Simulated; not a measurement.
# Ba2Y2Cd2Te6, a composed functional: a self-consistent calculation at fixed positions

Program: an electronic-structure code (development build), plane waves with its own PAW datasets. The cell is a known structure type with other elements put in, at an estimated volume. It was generated, and needn't be a real material.

## Input

Lengths are in Å, energies in eV and positions fractional. Keys for the starting density, mixing and convergence are left out.

```yaml
crystal:
  lattice:
    - [4.582695, 0.0, 0.0]
    - [2.291348, -7.602855, 0.0]
    - [0.0, 0.0, -11.602849]
  atoms:
    - { symbol: Ba, position: [0.75483, 0.49034, 0.75] }
    - { symbol: Ba, position: [0.24517, 0.50966, 0.25] }
    - { symbol: "Y", position: [0.0, 0.0, 0.0] }
    - { symbol: "Y", position: [0.0, 0.0, 0.5] }
    - { symbol: Cd, position: [0.46833, 0.06334, 0.75] }
    - { symbol: Cd, position: [0.53167, 0.93666, 0.25] }
    - { symbol: Te, position: [0.36053, 0.27894, 0.94967] }
    - { symbol: Te, position: [0.63947, 0.72106, 0.44967] }
    - { symbol: Te, position: [0.63947, 0.72106, 0.05033] }
    - { symbol: Te, position: [0.36053, 0.27894, 0.55033] }
    - { symbol: Te, position: [0.07954, 0.84092, 0.75] }
    - { symbol: Te, position: [0.92046, 0.15908, 0.25] }
kpoints:
  mp_grid: { grid: [4, 3, 2], shift: [0.0, 0.0, 0.0] }
magnetization:
  spin_polarized: false
scf:
  occupations: { method: fermi_dirac }
  lower_state_search: "off"
hamiltonian:
  pseudopotentials: { kind: paw }
  xc: { exchange: { rpw86: 0.88, b88: 0.12 }, correlation: lda }
basis:
  ecutwfc: 420
```

## Result

- Free energy: -79230.2486 eV per cell, -6602.5207 eV per atom (its zero depends on the PAW datasets)
- Energy extrapolated to zero smearing: -79230.1124 eV per cell
- Valence electrons: 178
- k-points at the start of the run: 14
- Spin: not polarised

Electrons near each atom are the smooth valence density's integral over a sphere (radii in Å: Ba 1.40, Y 1.40, Cd 1.40, Te 1.40). The spheres may overlap, only waves up to 11 Å⁻¹ are summed, and the values aren't ionic charges.

| Atom | Electrons |
|---|---|
| Ba 1 | 7.34 |
| Ba 2 | 7.34 |
| Y 3 | 8.80 |
| Y 4 | 8.80 |
| Cd 5 | 18.83 |
| Cd 6 | 18.83 |
| Te 7 | 14.25 |
| Te 8 | 14.25 |
| Te 9 | 14.25 |
| Te 10 | 14.25 |
| Te 11 | 14.30 |
| Te 12 | 14.30 |

Long-wave Fourier components of the smooth valence density, as its integral over the cell times exp(-iG·r), in electrons:

| h k l | d, Å | Re | Im |
|---|---|---|---|
| 0 1 0 | 7.603 | 42.1 | 0.00 |
| 0 1 1 | 6.359 | 8.50 | 0.00 |
| 0 1 -1 | 6.359 | -8.50 | 0.00 |
| 0 0 2 | 5.801 | -15.4 | 0.00 |
| 0 1 2 | 4.612 | -24.5 | 0.00 |
| 0 1 -2 | 4.612 | -24.5 | 0.00 |
| 1 0 0 | 4.388 | -26.9 | 0.00 |
| 1 1 0 | 4.388 | -26.9 | 0.00 |
| 1 0 1 | 4.104 | 18.5 | 0.00 |
| 1 0 -1 | 4.104 | -18.5 | 0.00 |
| 1 1 1 | 4.104 | -18.5 | 0.00 |
| 1 1 -1 | 4.104 | 18.5 | 0.00 |
| 0 2 0 | 3.801 | -7.52 | 0.00 |
| 0 2 1 | 3.612 | -4.49 | 0.00 |

This state isn't known to be the ground state.
